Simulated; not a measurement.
# Pb6Y2, a composed functional: a self-consistent calculation at fixed positions

Program: an electronic-structure code (development build), plane waves with its own PAW datasets. The cell is a known structure type with other elements put in, at an estimated volume, with no exact symmetry. It was generated, and needn't be a real material.

## Input

Lengths are in Å, energies in eV and positions fractional. Keys for the starting density, mixing and convergence are left out.

```yaml
crystal:
  lattice:
    - [4.84442817, -0.02903175, -4.75368184]
    - [-0.03015524, 4.77687749, -0.00112348]
    - [4.92863434, -0.03127872, 4.83788701]
  atoms:
    - { symbol: Pb, position: [0.255111, 0.447106, 0.693362] }
    - { symbol: Pb, position: [0.765595, 0.50975, 0.194834] }
    - { symbol: Pb, position: [0.983252, 0.005534, 0.475562] }
    - { symbol: Pb, position: [0.541593, 0.93754, 0.040165] }
    - { symbol: Pb, position: [0.205169, 0.530156, 0.234826] }
    - { symbol: Pb, position: [0.728684, 0.563606, 0.723861] }
    - { symbol: "Y", position: [0.995006, 0.068893, 0.038947] }
    - { symbol: "Y", position: [0.503094, 0.020415, 0.48639] }
kpoints:
  mp_grid: { grid: [3, 4, 3], shift: [0.0, 0.0, 0.5] }
magnetization:
  spin_polarized: false
scf:
  occupations: { method: fermi_dirac, width: 0.0416 }
  lower_state_search: "off"
hamiltonian:
  pseudopotentials: { kind: paw }
  xc: { exchange: { rpw86: 0.29, slater: 0.71 }, correlation: lda }
basis:
  ecutwfc: 420
```

## Result

- Free energy: -78056.6658 eV per cell, -9757.0832 eV per atom (its zero depends on the PAW datasets)
- Energy extrapolated to zero smearing: -78056.6485 eV per cell
- Valence electrons: 106
- k-points at the start of the run: 19
- Spin: not polarised

Electrons near each atom are the smooth valence density's integral over a sphere (radii in Å: Pb 1.40, Y 1.40). The spheres may overlap, only waves up to 11 Å⁻¹ are summed, and the values aren't ionic charges.

| Atom | Electrons |
|---|---|
| Pb 1 | 12.12 |
| Pb 2 | 12.28 |
| Pb 3 | 12.16 |
| Pb 4 | 12.19 |
| Pb 5 | 12.18 |
| Pb 6 | 12.12 |
| Y 7 | 8.99 |
| Y 8 | 8.88 |

Long-wave Fourier components of the smooth valence density, as its integral over the cell times exp(-iG·r), in electrons:

| h k l | d, Å | Re | Im |
|---|---|---|---|
| 0 0 1 | 6.905 | -1.41 | -8.08 |
| 1 0 0 | 6.786 | 2.91 | 5.20 |
| 1 0 1 | 4.886 | -3.80 | 0.30 |
| 1 0 -1 | 4.795 | -4.40 | 12.2 |
| 0 1 0 | 4.777 | -5.67 | 2.69 |
| 0 1 -1 | 3.945 | -2.83 | 7.34 |
| 1 -1 0 | 3.922 | 4.71 | 9.09 |
| 0 1 1 | 3.912 | 0.47 | -1.88 |
| 1 1 0 | 3.890 | -8.00 | -2.22 |
| 0 0 2 | 3.452 | -2.79 | -19.0 |
| 1 -1 1 | 3.437 | -4.69 | 14.2 |
| 1 1 1 | 3.394 | -4.38 | -10.9 |
| 2 0 0 | 3.393 | -4.60 | -6.81 |
| 1 1 -1 | 3.385 | -4.90 | -5.70 |

This state isn't known to be the ground state.
